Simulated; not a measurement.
# CuBaNa2O2, B3LYP: a self-consistent calculation at fixed positions

Program: an electronic-structure code (development build), plane waves with its own PAW datasets. The cell is a known structure type with other elements put in, at an estimated volume. It was generated, and needn't be a real material.

## Input

Lengths are in Å, energies in eV and positions fractional. Keys for the starting density, mixing and convergence are left out.

```yaml
crystal:
  lattice:
    - [0.0, 4.36001844, 0.0]
    - [4.36001844, 0.0, 0.0]
    - [2.18000922, 2.18000922, -5.4870528]
  atoms:
    - { symbol: Cu, position: [0.0, 0.0, 0.0], spin: 1.0 }
    - { symbol: Ba, position: [0.581, 0.581, 0.838], spin: 0.0 }
    - { symbol: Na, position: [0.266, 0.766, 0.468], spin: 0.0 }
    - { symbol: Na, position: [0.766, 0.266, 0.468], spin: 0.0 }
    - { symbol: O, position: [0.833, 0.833, 0.334], spin: 0.0 }
    - { symbol: O, position: [0.159, 0.159, 0.682], spin: 0.0 }
kpoints:
  mp_grid: { grid: [3, 3, 2], shift: [0, 0, 0] }
magnetization:
  spin_polarized: true
scf:
  occupations: { method: gaussian, width: 0.0279 }
hamiltonian:
  pseudopotentials: { kind: paw }
  xc: b3lyp
basis:
  ecutwfc: 420
```

## Result

The hybrid ran on the mesh above. Its free energy and density were then corrected to a 5×5×4 mesh, by adding the change that a BLYP run showed between the two meshes.

- Free energy: -16717.2222 eV per cell, -2786.2037 eV per atom (its zero depends on the PAW datasets)
- Valence electrons: 59
- k-points at the start of the run: 8
- Spin: collinear
- Total spin moment of the cell: about 0.7 μB

Electrons near each atom are the smooth valence density's integral over a sphere (radii in Å: Cu 1.40, Ba 1.40, Na 1.40, O 0.95). The spheres may overlap, only waves up to 11 Å⁻¹ are summed, and the values aren't ionic charges. The spin moments are the program's own, from other spheres that don't overlap.

| Atom | Electrons | Spin moment, μB |
|---|---|---|
| Cu 1 | 19.42 | 0.01 |
| Ba 2 | 7.45 | 0.11 |
| Na 3 | 8.48 | 0.01 |
| Na 4 | 8.48 | 0.01 |
| O 5 | 5.69 | 0.03 |
| O 6 | 5.69 | 0.05 |

Long-wave Fourier components of the smooth valence density, as its integral over the cell times exp(-iG·r), in electrons:

| h k l | d, Å | Re | Im |
|---|---|---|---|
| 0 0 1 | 5.487 | 0.14 | 2.96 |
| 0 1 0 | 4.052 | 17.2 | 2.75 |
| 0 1 1 | 4.052 | 17.2 | -2.75 |
| 1 0 0 | 4.052 | 17.2 | 2.75 |
| 1 0 1 | 4.052 | 17.2 | -2.75 |
| 1 1 1 | 3.083 | 14.0 | 0.00 |
| 1 -1 0 | 3.083 | 14.0 | 0.00 |
| 0 1 2 | 2.802 | 5.26 | -2.37 |
| 0 1 -1 | 2.802 | 5.26 | 2.37 |
| 1 0 2 | 2.802 | 5.26 | -2.37 |
| 1 0 -1 | 2.802 | 5.26 | 2.37 |
| 0 0 2 | 2.744 | 19.8 | 8.22 |
| 1 1 0 | 2.688 | 23.7 | -5.07 |
| 1 1 2 | 2.688 | 23.7 | 5.06 |

This state isn't known to be the ground state.
